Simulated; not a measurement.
# Cl3, revPBE: a self-consistent calculation at fixed positions

Program: an electronic-structure code (development build), plane waves with its own PAW datasets. The system is an isolated atom, molecule or cluster in a periodic box.

## Input

Lengths are in Å, energies in eV and positions fractional. Keys for the starting density, mixing and convergence are left out.

```yaml
crystal:
  lattice:
    - [10.568314, 0.0, 0.0]
    - [0.0, 11.117664, 0.0]
    - [0.0, 0.0, 11.660707]
  atoms:
    - { symbol: Cl, position: [0.564943942, 0.494783724, 0.482512692] }
    - { symbol: Cl, position: [0.458706529, 0.413558925, 0.605700667] }
    - { symbol: Cl, position: [0.435056058, 0.586441075, 0.394299333] }
kpoints:
  mp_grid: { grid: [1, 1, 1], shift: [0.0, 0.0, 0.0] }
magnetization:
  spin_polarized: false
scf:
  occupations: { method: gaussian, width: 0.0121 }
  lower_state_search: "off"
hamiltonian:
  pseudopotentials: { kind: paw }
  xc: revpbe
total_charge: -1
basis:
  ecutwfc: 420
```

## Result

- Free energy: -3247.1345 eV per cell, -1082.3782 eV per atom (its zero depends on the PAW datasets)
- Energy extrapolated to zero smearing: -3247.1345 eV per cell
- Valence electrons: 22
- k-points at the start of the run: 1
- Spin: not polarised

Electrons near each atom are the smooth valence density's integral over a sphere (radii in Å: Cl 1.28). The spheres may overlap, only waves up to 11 Å⁻¹ are summed, and the values aren't ionic charges.

| Atom | Electrons |
|---|---|
| Cl 1 | 6.51 |
| Cl 2 | 6.34 |
| Cl 3 | 6.36 |

Long-wave Fourier components of the smooth valence density, as its integral over the cell times exp(-iG·r), in electrons:

| h k l | d, Å | Re | Im |
|---|---|---|---|
| 0 0 1 | 11.661 | -17.7 | -0.71 |
| 0 1 0 | 11.118 | -18.6 | -0.26 |
| 1 0 0 | 10.568 | -19.2 | -1.87 |
| 0 1 1 | 8.046 | 19.5 | 0.91 |
| 0 1 -1 | 8.046 | 10.9 | -0.46 |
| 1 0 1 | 7.831 | 15.1 | 1.21 |
| 1 0 -1 | 7.831 | 15.7 | 0.43 |
| 1 1 0 | 7.660 | 16.8 | 1.49 |
| 1 -1 0 | 7.660 | 15.7 | 0.72 |
| 1 1 1 | 6.402 | -17.3 | -2.38 |
| 1 1 -1 | 6.402 | -10.0 | 1.14 |
| 1 -1 1 | 6.402 | -8.82 | 0.95 |
| 1 -1 -1 | 6.402 | -16.8 | -0.93 |
| 0 0 2 | 5.830 | 8.35 | 1.25 |

This state isn't known to be the ground state.
